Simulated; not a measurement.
# TmSi2Tl8, r2SCAN: a self-consistent calculation at fixed positions

Program: an electronic-structure code (development build), plane waves with its own PAW datasets. The cell is a crystal's, with a point defect. It was generated, and needn't be a real material.

## Input

Lengths are in Å, energies in eV and positions fractional. Keys for the starting density, mixing and convergence are left out.

```yaml
crystal:
  lattice:
    - [-0.02581, 6.29818, -0.003648]
    - [6.313655, -0.02581, 0.018172]
    - [3.123462, 3.140293, -7.138509]
  atoms:
    - { symbol: Tm, position: [0.252611, 0.728516, 0.514867] }
    - { symbol: Si, position: [0.991601, 0.006611, 0.999294] }
    - { symbol: Si, position: [0.75574, 0.253802, 0.494576] }
    - { symbol: Tl, position: [0.236807, 0.336398, 0.82176] }
    - { symbol: Tl, position: [0.100576, 0.199269, 0.306972] }
    - { symbol: Tl, position: [0.931817, 0.832967, 0.816898] }
    - { symbol: Tl, position: [0.58655, 0.486302, 0.327328] }
    - { symbol: Tl, position: [0.498056, 0.914584, 0.684385] }
    - { symbol: Tl, position: [0.663268, 0.044038, 0.185498] }
    - { symbol: Tl, position: [0.825529, 0.433297, 0.661775] }
    - { symbol: Tl, position: [0.185529, 0.76372, 0.188757] }
kpoints:
  mp_grid: { grid: [3, 3, 3], shift: [0.0, 0.5, 0.0] }
magnetization:
  spin_polarized: false
scf:
  occupations: { method: gaussian, width: 0.1795 }
  lower_state_search: standard
hamiltonian:
  pseudopotentials: { kind: paw }
  xc: r2scan
basis:
  ecutwfc: 500
```

## Result

- Free energy: -105858.2149 eV per cell, -9623.4741 eV per atom (its zero depends on the PAW datasets)
- Energy extrapolated to zero smearing: -105858.0912 eV per cell
- Valence electrons: 135
- k-points at the start of the run: 14
- Spin: not polarised

Electrons near each atom are the smooth valence density's integral over a sphere (radii in Å: Tm 1.40, Si 1.40, Tl 1.40). The spheres may overlap, only waves up to 11 Å⁻¹ are summed, and the values aren't ionic charges.

| Atom | Electrons |
|---|---|
| Tm 1 | 21.13 |
| Si 2 | 4.35 |
| Si 3 | 4.37 |
| Tl 4 | 11.58 |
| Tl 5 | 11.47 |
| Tl 6 | 11.49 |
| Tl 7 | 11.54 |
| Tl 8 | 11.49 |
| Tl 9 | 11.60 |
| Tl 10 | 11.53 |
| Tl 11 | 11.44 |

Long-wave Fourier components of the smooth valence density, as its integral over the cell times exp(-iG·r), in electrons:

| h k l | d, Å | Re | Im |
|---|---|---|---|
| 0 0 1 | 7.146 | -22.5 | 0.88 |
| 0 1 0 | 5.787 | 3.16 | 15.1 |
| 1 0 1 | 5.766 | 7.61 | 14.5 |
| 0 1 1 | 5.763 | 8.41 | -14.9 |
| 1 0 0 | 5.761 | 5.56 | -15.6 |
| 1 -1 0 | 4.477 | -18.8 | 3.87 |
| 1 1 1 | 4.441 | -20.0 | -3.42 |
| 0 1 -1 | 3.813 | 17.3 | -6.83 |
| 1 -1 1 | 3.802 | 24.8 | -1.17 |
| 1 0 2 | 3.801 | 6.47 | -5.35 |
| 1 0 -1 | 3.797 | 9.05 | 5.09 |
| 0 1 2 | 3.792 | 8.31 | 5.48 |
| 1 -1 -1 | 3.786 | 20.3 | 1.43 |
| 1 1 0 | 3.777 | 17.5 | 0.39 |

This state isn't known to be the ground state.
